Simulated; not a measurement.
# CH4, a composed functional: a self-consistent calculation at fixed positions

Program: an electronic-structure code (development build), plane waves with its own PAW datasets. The system is an isolated atom, molecule or cluster in a periodic box.

## Input

Lengths are in Å, energies in eV and positions fractional. Keys for the starting density, mixing and convergence are left out.

```yaml
crystal:
  lattice:
    - [13.198046, 0.0, 0.0]
    - [0.0, 13.330066, 0.0]
    - [0.0, 0.0, 12.951855]
  atoms:
    - { symbol: C, position: [0.514272827, 0.511630643, 0.478690305] }
    - { symbol: H, position: [0.560831869, 0.565181342, 0.450026555] }
    - { symbol: H, position: [0.518584361, 0.514078165, 0.552484082] }
    - { symbol: H, position: [0.544115462, 0.434818658, 0.449482748] }
    - { symbol: H, position: [0.439168131, 0.521513645, 0.447515918] }
kpoints:
  mp_grid: { grid: [1, 1, 1], shift: [0.0, 0.0, 0.0] }
magnetization:
  spin_polarized: false
scf:
  occupations: { method: fixed }
  lower_state_search: "off"
hamiltonian:
  pseudopotentials: { kind: paw }
  xc:
    exchange: { pbe: { weight: 1.0, kappa: 1.222, mu: 0.2517 } }
    correlation: pbe
basis:
  ecutwfc: 420
```

## Result

- Free energy: -318.8069 eV per cell, -63.7614 eV per atom (its zero depends on the PAW datasets)
- Valence electrons: 8
- k-points at the start of the run: 1
- Spin: not polarised

Electrons near each atom are the smooth valence density's integral over a sphere (radii in Å: C 1.06, H 0.66). The spheres may overlap, only waves up to 11 Å⁻¹ are summed, and the values aren't ionic charges.

| Atom | Electrons |
|---|---|
| C 1 | 4.78 |
| H 2 | 0.98 |
| H 3 | 1.07 |
| H 4 | 0.80 |
| H 5 | 0.89 |

Long-wave Fourier components of the smooth valence density, as its integral over the cell times exp(-iG·r), in electrons:

| h k l | d, Å | Re | Im |
|---|---|---|---|
| 0 1 0 | 13.330 | -7.63 | 0.49 |
| 1 0 0 | 13.198 | -7.61 | 0.73 |
| 0 0 1 | 12.952 | -7.57 | -1.13 |
| 1 1 0 | 9.379 | 7.23 | -1.13 |
| 1 -1 0 | 9.379 | 7.28 | -0.20 |
| 0 1 1 | 9.289 | 7.27 | 0.58 |
| 0 1 -1 | 9.289 | 7.17 | -1.52 |
| 1 0 1 | 9.244 | 7.29 | 0.36 |
| 1 0 -1 | 9.244 | 7.11 | -1.74 |
| 1 1 1 | 7.596 | -6.96 | 0.09 |
| 1 1 -1 | 7.596 | -6.73 | 2.05 |
| 1 -1 1 | 7.596 | -6.93 | -0.78 |
| 1 -1 -1 | 7.596 | -6.86 | 1.17 |
| 0 2 0 | 6.665 | 6.61 | -0.92 |

This state isn't known to be the ground state.
